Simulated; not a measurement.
# YbAs, a composed functional: a self-consistent calculation at fixed positions

Program: an electronic-structure code (development build), plane waves with its own PAW datasets. The cell is a known structure type with other elements put in, at an estimated volume. It was generated, and needn't be a real material.

## Input

Lengths are in Å, energies in eV and positions fractional. Keys for the starting density, mixing and convergence are left out.

```yaml
crystal:
  lattice:
    - [0.0, 2.734955, 2.734955]
    - [2.734955, 0.0, 2.734955]
    - [2.734955, 2.734955, 0.0]
  atoms:
    - { symbol: Yb, position: [0.0, 0.0, 0.0] }
    - { symbol: As, position: [0.5, 0.5, 0.5] }
kpoints:
  mp_grid: { grid: [3, 3, 3], shift: [0, 0, 0] }
magnetization:
  spin_polarized: false
scf:
  occupations: { method: fermi_dirac }
hamiltonian:
  pseudopotentials: { kind: paw }
  xc: { preset: r2scan0, exx: 0.265 }
basis:
  ecutwfc: 500
```

## Result

The hybrid ran on the mesh above. Its free energy and density were then corrected to a 6×6×6 mesh, by adding the change that an r2SCAN run showed between the two meshes.

- Free energy: -18665.5699 eV per cell, -9332.7850 eV per atom (its zero depends on the PAW datasets)
- Valence electrons: 39
- k-points at the start of the run: 4
- Spin: not polarised

Electrons near each atom are the smooth valence density's integral over a sphere (radii in Å: Yb 1.40, As 1.40). The spheres may overlap, only waves up to 11 Å⁻¹ are summed, and the values aren't ionic charges.

| Atom | Electrons |
|---|---|
| Yb 1 | 22.31 |
| As 2 | 14.40 |

Long-wave Fourier components of the smooth valence density, as its integral over the cell times exp(-iG·r), in electrons:

| h k l | d, Å | Re | Im |
|---|---|---|---|
| 0 0 1 | 3.158 | 6.51 | 0.00 |
| 0 1 0 | 3.158 | 6.51 | 0.00 |
| 1 0 0 | 3.158 | 6.51 | 0.00 |
| 1 1 1 | 3.158 | 6.51 | 0.00 |
| 0 1 1 | 2.735 | 25.0 | 0.00 |
| 1 0 1 | 2.735 | 25.0 | 0.00 |
| 1 1 0 | 2.735 | 25.0 | 0.00 |
| 0 1 -1 | 1.934 | 18.4 | 0.00 |
| 1 0 -1 | 1.934 | 18.4 | 0.00 |
| 1 1 2 | 1.934 | 18.4 | 0.00 |
| 1 2 1 | 1.934 | 18.4 | 0.00 |
| 1 -1 0 | 1.934 | 18.4 | 0.00 |
| 2 1 1 | 1.934 | 18.4 | 0.00 |
| 0 1 2 | 1.649 | 3.65 | 0.00 |

This state isn't known to be the ground state.
